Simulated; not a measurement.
# F6TlCs3, LDA: a self-consistent calculation at fixed positions

Program: an electronic-structure code (development build), plane waves with its own PAW datasets. The cell is disordered. It was generated, and needn't be a real material.

## Input

Lengths are in Å, energies in eV and positions fractional. Keys for the starting density, mixing and convergence are left out.

```yaml
crystal:
  lattice:
    - [6.182387, -1.116919, 0.23369]
    - [1.069962, 6.932479, 0.400099]
    - [-1.56066, 0.294901, 5.552769]
  atoms:
    - { symbol: F, position: [0.633793, 0.310382, 0.674291] }
    - { symbol: F, position: [0.163985, 0.112945, 0.014197] }
    - { symbol: F, position: [0.024972, 0.710526, 0.286702] }
    - { symbol: F, position: [0.315306, 0.628604, 0.336484] }
    - { symbol: Tl, position: [0.703739, 0.855404, 0.318178] }
    - { symbol: F, position: [0.194062, 0.404497, 0.288931] }
    - { symbol: F, position: [0.733882, 0.744412, 0.744451] }
    - { symbol: Cs, position: [0.710747, 0.34182, 0.195376] }
    - { symbol: Cs, position: [0.127056, 0.520873, 0.788511] }
    - { symbol: Cs, position: [0.283909, 0.033628, 0.52954] }
kpoints:
  mp_grid: { grid: [3, 3, 3], shift: [0.0, 0.5, 0.0] }
magnetization:
  spin_polarized: false
scf:
  occupations: { method: fermi_dirac }
  lower_state_search: "off"
hamiltonian:
  pseudopotentials: { kind: paw }
  xc: lda
basis:
  ecutwfc: 420
```

## Result

- Free energy: -32423.2653 eV per cell, -3242.3265 eV per atom (its zero depends on the PAW datasets)
- Energy extrapolated to zero smearing: -32423.1399 eV per cell
- Valence electrons: 82
- k-points at the start of the run: 14
- Spin: not polarised

Electrons near each atom are the smooth valence density's integral over a sphere (radii in Å: F 0.96, Tl 1.40, Cs 1.40). The spheres may overlap, only waves up to 11 Å⁻¹ are summed, and the values aren't ionic charges.

| Atom | Electrons |
|---|---|
| F 1 | 6.58 |
| F 2 | 6.55 |
| F 3 | 6.58 |
| F 4 | 6.48 |
| Tl 5 | 11.12 |
| F 6 | 6.52 |
| F 7 | 6.57 |
| Cs 8 | 6.67 |
| Cs 9 | 6.67 |
| Cs 10 | 6.68 |

Long-wave Fourier components of the smooth valence density, as its integral over the cell times exp(-iG·r), in electrons:

| h k l | d, Å | Re | Im |
|---|---|---|---|
| 0 1 0 | 7.011 | -6.50 | 5.94 |
| 1 0 0 | 6.104 | 3.07 | -1.89 |
| 0 0 1 | 5.598 | -9.95 | -14.3 |
| 1 0 -1 | 4.724 | 12.4 | 2.66 |
| 1 -1 0 | 4.623 | 3.93 | 0.30 |
| 1 1 0 | 4.585 | -10.5 | 8.31 |
| 0 1 1 | 4.509 | 7.26 | -7.17 |
| 0 1 -1 | 4.252 | -6.48 | -8.53 |
| 1 -1 -1 | 4.026 | -6.32 | -2.18 |
| 1 1 -1 | 3.818 | -7.40 | -7.23 |
| 1 0 1 | 3.709 | 0.07 | -6.05 |
| 0 2 0 | 3.506 | -8.81 | 3.45 |
| 1 1 1 | 3.327 | 8.33 | -6.67 |
| 1 -1 1 | 3.232 | 14.8 | -0.32 |

This state isn't known to be the ground state.
